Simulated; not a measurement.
# Cr3Be12, r2SCAN: a self-consistent calculation at fixed positions

Program: an electronic-structure code (development build), plane waves with its own PAW datasets. The cell is a crystal's, with a point defect. It was generated, and needn't be a real material.

## Input

Lengths are in Å, energies in eV and positions fractional. Keys for the starting density, mixing and convergence are left out.

```yaml
crystal:
  lattice:
    - [4.49719, 0.027188, 0.06804]
    - [2.202696, -7.507127, 0.02144]
    - [0.734866, -0.00242, -4.319573]
  atoms:
    - { symbol: Cr, position: [0.300078, 0.250889, 0.159973] }
    - { symbol: Be, position: [0.56103, 0.754229, 0.171577] }
    - { symbol: Be, position: [0.294985, 0.968034, 0.004747] }
    - { symbol: Cr, position: [0.809361, 0.995452, 0.825404] }
    - { symbol: Be, position: [0.588838, 0.047003, 0.314907] }
    - { symbol: Be, position: [0.789812, 0.234062, 0.099197] }
    - { symbol: Be, position: [0.025322, 0.784919, 0.046344] }
    - { symbol: Be, position: [0.45081, 0.239679, 0.654059] }
    - { symbol: Be, position: [0.707773, 0.741189, 0.693059] }
    - { symbol: Be, position: [0.087981, 0.144152, 0.586958] }
    - { symbol: Be, position: [0.147321, 0.818306, 0.511651] }
    - { symbol: Be, position: [0.909122, 0.442887, 0.391699] }
    - { symbol: Cr, position: [0.363784, 0.52997, 0.467807] }
    - { symbol: Be, position: [0.048813, 0.501115, 0.965801] }
    - { symbol: Be, position: [0.441652, 0.498755, 0.858813] }
kpoints:
  mp_grid: { grid: [4, 3, 4], shift: [0.0, 0.5, 0.0] }
magnetization:
  spin_polarized: false
scf:
  occupations: { method: fermi_dirac, width: 0.0218 }
  lower_state_search: "off"
hamiltonian:
  pseudopotentials: { kind: paw }
  xc: r2scan
basis:
  ecutwfc: 500
```

## Result

- Free energy: -11256.8541 eV per cell, -750.4569 eV per atom (its zero depends on the PAW datasets)
- Energy extrapolated to zero smearing: -11256.8478 eV per cell
- Valence electrons: 66
- k-points at the start of the run: 26
- Spin: not polarised

Electrons near each atom are the smooth valence density's integral over a sphere (radii in Å: Cr 1.40, Be 1.31). The spheres may overlap, only waves up to 11 Å⁻¹ are summed, and the values aren't ionic charges.

| Atom | Electrons |
|---|---|
| Cr 1 | 14.19 |
| Be 2 | 2.19 |
| Be 3 | 2.27 |
| Cr 4 | 14.12 |
| Be 5 | 2.67 |
| Be 6 | 2.25 |
| Be 7 | 2.43 |
| Be 8 | 2.42 |
| Be 9 | 1.97 |
| Be 10 | 2.31 |
| Be 11 | 2.25 |
| Be 12 | 2.23 |
| Cr 13 | 13.79 |
| Be 14 | 2.37 |
| Be 15 | 2.97 |

Long-wave Fourier components of the smooth valence density, as its integral over the cell times exp(-iG·r), in electrons:

| h k l | d, Å | Re | Im |
|---|---|---|---|
| 0 1 0 | 7.520 | 0.85 | -9.19 |
| 0 0 1 | 4.330 | 1.21 | -1.74 |
| 1 0 0 | 4.277 | -6.55 | -8.95 |
| 1 1 0 | 4.248 | 1.32 | 20.7 |
| 0 2 0 | 3.760 | 8.88 | -2.87 |
| 0 1 1 | 3.758 | 5.62 | 4.29 |
| 0 1 -1 | 3.748 | 23.1 | -17.1 |
| 1 -1 0 | 3.347 | 17.7 | 14.1 |
| 1 2 0 | 3.305 | -1.88 | 13.8 |
| 1 0 1 | 3.293 | -10.3 | 13.3 |
| 1 1 1 | 3.283 | -15.8 | 10.1 |
| 0 2 1 | 2.844 | -9.06 | 17.9 |
| 1 0 -1 | 2.842 | 21.0 | -0.41 |
| 0 2 -1 | 2.835 | -7.47 | -9.89 |

This state isn't known to be the ground state.
